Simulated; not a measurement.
# Co4B4Ho2, PBE: a self-consistent calculation at fixed positions

Program: an electronic-structure code (development build), plane waves with its own PAW datasets. The cell matches entry 1510996 of the Crystallography Open Database, at 1.020 times its volume per atom.

## Input

Lengths are in Å, energies in eV and positions fractional. Keys for the starting density, mixing and convergence are left out.

```yaml
crystal:
  lattice:
    - [0.0, 3.57502758, 0.0]
    - [1.78751379, -1.78751379, 4.6558803]
    - [-3.57502758, 0.0, 9.31176059]
  atoms:
    - { symbol: Co, position: [0.125, 0.25, 0.625], spin: 3.0 }
    - { symbol: Co, position: [0.625, 0.25, 0.125], spin: 3.0 }
    - { symbol: Co, position: [0.375, 0.75, 0.875], spin: 3.0 }
    - { symbol: Co, position: [0.875, 0.75, 0.375], spin: 3.0 }
    - { symbol: B, position: [0.1875, 0.375, 0.1875], spin: 0.0 }
    - { symbol: B, position: [0.6875, 0.375, 0.6875], spin: 0.0 }
    - { symbol: B, position: [0.3125, 0.625, 0.3125], spin: 0.0 }
    - { symbol: B, position: [0.8125, 0.625, 0.8125], spin: 0.0 }
    - { symbol: Ho, position: [0.0, 0.0, 0.0], spin: 4.0 }
    - { symbol: Ho, position: [0.5, 0.0, 0.5], spin: 4.0 }
kpoints:
  mp_grid: { grid: [6, 5, 3], shift: [0.5, 0.5, 0.5] }
magnetization:
  spin_polarized: true
scf:
  occupations: { method: fermi_dirac, width: 0.025 }
hamiltonian:
  pseudopotentials: { kind: paw }
  xc: pbe
basis:
  ecutwfc: 420
```

## Result

- Free energy: -43771.1595 eV per cell, -4377.1160 eV per atom (its zero depends on the PAW datasets)
- Energy extrapolated to zero smearing: -43771.1518 eV per cell
- Valence electrons: 122
- k-points at the start of the run: 45 (the crystal's symmetry wasn't imposed)
- Spin: collinear
- Total spin moment of the cell: about 7.9 μB

Electrons near each atom are the smooth valence density's integral over a sphere (radii in Å: Co 1.39, B 1.15, Ho 1.40). The spheres may overlap, only waves up to 11 Å⁻¹ are summed, and the values aren't ionic charges. The spin moments are the program's own, from other spheres that don't overlap.

| Atom | Electrons | Spin moment, μB |
|---|---|---|
| Co 1 | 17.18 | 0.05 |
| Co 2 | 17.18 | 0.05 |
| Co 3 | 17.18 | 0.05 |
| Co 4 | 17.18 | 0.05 |
| B 5 | 2.82 | 0.00 |
| B 6 | 2.82 | 0.00 |
| B 7 | 2.82 | 0.00 |
| B 8 | 2.82 | 0.00 |
| Ho 9 | 18.92 | 3.80 |
| Ho 10 | 18.92 | 3.80 |

Long-wave Fourier components of the smooth valence density, as its integral over the cell times exp(-iG·r), in electrons:

| h k l | d, Å | Re | Im |
|---|---|---|---|
| 0 1 2 | 4.656 | -25.6 | 0.00 |
| 0 1 0 | 3.337 | 24.4 | 0.00 |
| 1 0 1 | 3.337 | 24.4 | 0.00 |
| 1 -1 -1 | 3.337 | 24.4 | 0.00 |
| 0 0 2 | 3.337 | 24.4 | 0.00 |
| 1 0 -1 | 2.528 | -18.1 | 0.00 |
| 1 -1 1 | 2.528 | -18.1 | 0.00 |
| 0 2 2 | 2.344 | 24.3 | 0.00 |
| 1 1 3 | 2.344 | 24.3 | 0.00 |
| 1 -2 -3 | 2.344 | 24.3 | 0.00 |
| 0 1 4 | 2.344 | 24.3 | 0.00 |
| 0 2 4 | 2.328 | 61.4 | 0.00 |
| 1 1 1 | 2.222 | 62.3 | 0.00 |
| 1 -2 -1 | 2.222 | 62.4 | 0.00 |

This state isn't known to be the ground state. An open f shell has many self-consistent states, and a run often ends in a higher one.
